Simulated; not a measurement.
# C2ONBH8, PBE: a self-consistent calculation at fixed positions

Program: an electronic-structure code (development build), plane waves with its own PAW datasets. The system is an isolated atom, molecule or cluster in a periodic box.

## Input

Lengths are in Å, energies in eV and positions fractional. Keys for the starting density, mixing and convergence are left out.

```yaml
crystal:
  lattice:
    - [15.178298, 0.0, 0.0]
    - [0.0, 12.549603, 0.0]
    - [0.0, 0.0, 13.848016]
  atoms:
    - { symbol: C, position: [0.369625191, 0.472452766, 0.424236499] }
    - { symbol: C, position: [0.44461362, 0.524774998, 0.473730379] }
    - { symbol: O, position: [0.530978641, 0.478502947, 0.460376092] }
    - { symbol: "N", position: [0.582329588, 0.517340802, 0.525351117] }
    - { symbol: B, position: [0.609022182, 0.433573254, 0.600076043] }
    - { symbol: H, position: [0.320171756, 0.472251589, 0.439981696] }
    - { symbol: H, position: [0.373022149, 0.521939495, 0.350928412] }
    - { symbol: H, position: [0.395732568, 0.38723634, 0.396806315] }
    - { symbol: H, position: [0.425538857, 0.500194248, 0.554452955] }
    - { symbol: H, position: [0.438376023, 0.61276366, 0.473421137] }
    - { symbol: H, position: [0.641972519, 0.533217675, 0.482636449] }
    - { symbol: H, position: [0.561448109, 0.411475863, 0.649071588] }
    - { symbol: H, position: [0.679828244, 0.398593939, 0.606111509] }
kpoints:
  mp_grid: { grid: [1, 1, 1], shift: [0.0, 0.0, 0.0] }
magnetization:
  spin_polarized: false
scf:
  occupations: { method: fermi_dirac }
  lower_state_search: "off"
hamiltonian:
  pseudopotentials: { kind: paw }
  xc: pbe
basis:
  ecutwfc: 420
```

## Result

- Free energy: -1729.6539 eV per cell, -133.0503 eV per atom (its zero depends on the PAW datasets)
- Energy extrapolated to zero smearing: -1729.6539 eV per cell
- Valence electrons: 30
- k-points at the start of the run: 1
- Spin: not polarised

Electrons near each atom are the smooth valence density's integral over a sphere (radii in Å: C 1.06, O 0.95, N 1.02, B 1.15, H 0.66). The spheres may overlap, only waves up to 11 Å⁻¹ are summed, and the values aren't ionic charges.

| Atom | Electrons |
|---|---|
| C 1 | 4.84 |
| C 2 | 4.67 |
| O 3 | 6.11 |
| N 4 | 5.69 |
| B 5 | 3.61 |
| H 6 | 1.38 |
| H 7 | 0.78 |
| H 8 | 0.75 |
| H 9 | 0.79 |
| H 10 | 0.86 |
| H 11 | 0.85 |
| H 12 | 0.95 |
| H 13 | 0.82 |

Long-wave Fourier components of the smooth valence density, as its integral over the cell times exp(-iG·r), in electrons:

| h k l | d, Å | Re | Im |
|---|---|---|---|
| 1 0 0 | 15.178 | -24.3 | 0.26 |
| 0 0 1 | 13.848 | -26.6 | -1.66 |
| 0 1 0 | 12.550 | -27.9 | -2.44 |
| 1 0 1 | 10.230 | 17.3 | 1.01 |
| 1 0 -1 | 10.230 | 26.4 | -1.66 |
| 1 1 0 | 9.672 | 23.4 | 1.46 |
| 1 -1 0 | 9.672 | 22.0 | -1.68 |
| 0 1 1 | 9.299 | 25.6 | 3.47 |
| 0 1 -1 | 9.299 | 24.2 | -0.14 |
| 1 1 1 | 7.929 | -17.3 | -1.02 |
| 1 1 -1 | 7.929 | -24.4 | -0.50 |
| 1 -1 1 | 7.929 | -15.5 | -1.34 |
| 1 -1 -1 | 7.929 | -24.5 | 3.82 |
| 2 0 0 | 7.589 | 11.6 | -1.12 |

This state isn't known to be the ground state.
